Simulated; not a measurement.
# S4GaInCd, PBE: a self-consistent calculation at fixed positions

Program: an electronic-structure code (development build), plane waves with its own PAW datasets. The cell is strained, with displaced atoms. It was generated, and needn't be a real material.

## Input

Lengths are in Å, energies in eV and positions fractional. Keys for the starting density, mixing and convergence are left out.

```yaml
crystal:
  lattice:
    - [3.910366, 0.056221, 0.052066]
    - [-1.906494, 3.26723, -0.043005]
    - [0.169231, -0.063698, 12.554931]
  atoms:
    - { symbol: S, position: [0.045955, 0.017002, 0.356852] }
    - { symbol: S, position: [0.344526, 0.726719, 0.09789] }
    - { symbol: Ga, position: [0.271944, 0.660111, 0.289285] }
    - { symbol: In, position: [0.276929, 0.656776, 0.827638] }
    - { symbol: Cd, position: [0.933148, 0.958283, 0.53173] }
    - { symbol: S, position: [0.665492, 0.350393, 0.917593] }
    - { symbol: S, position: [0.321878, 0.682866, 0.612826] }
kpoints:
  mp_grid: { grid: [5, 6, 2], shift: [0.5, 0.5, 0.0] }
magnetization:
  spin_polarized: false
scf:
  occupations: { method: fermi_dirac }
  lower_state_search: "off"
hamiltonian:
  pseudopotentials: { kind: paw }
  xc: pbe
basis:
  ecutwfc: 420
```

## Result

- Free energy: -21243.9548 eV per cell, -3034.8507 eV per atom (its zero depends on the PAW datasets)
- Energy extrapolated to zero smearing: -21243.9132 eV per cell
- Valence electrons: 70
- k-points at the start of the run: 30
- Spin: not polarised

Electrons near each atom are the smooth valence density's integral over a sphere (radii in Å: S 1.32, Ga 1.40, In 1.40, Cd 1.40). The spheres may overlap, only waves up to 11 Å⁻¹ are summed, and the values aren't ionic charges.

| Atom | Electrons |
|---|---|
| S 1 | 5.67 |
| S 2 | 5.02 |
| Ga 3 | 12.23 |
| In 4 | 11.49 |
| Cd 5 | 19.13 |
| S 6 | 5.28 |
| S 7 | 5.47 |

Long-wave Fourier components of the smooth valence density, as its integral over the cell times exp(-iG·r), in electrons:

| h k l | d, Å | Re | Im |
|---|---|---|---|
| 0 0 1 | 12.551 | -14.5 | 1.35 |
| 0 0 2 | 6.276 | 3.93 | 6.94 |
| 0 0 3 | 4.184 | -11.1 | 17.4 |
| 1 0 0 | 3.405 | 8.81 | -15.4 |
| 1 -1 0 | 3.319 | -1.41 | 15.0 |
| 1 0 1 | 3.301 | -21.4 | -4.56 |
| 0 1 0 | 3.294 | 3.79 | 21.4 |
| 1 0 -1 | 3.272 | -11.6 | -3.82 |
| 1 -1 1 | 3.231 | -16.6 | -1.61 |
| 0 1 -1 | 3.195 | -18.8 | -3.88 |
| 1 -1 -1 | 3.186 | -18.7 | -4.83 |
| 0 1 1 | 3.178 | -14.8 | -4.00 |
| 0 0 4 | 3.138 | 2.76 | -26.3 |
| 1 0 2 | 3.016 | 18.2 | 14.8 |

This state isn't known to be the ground state.
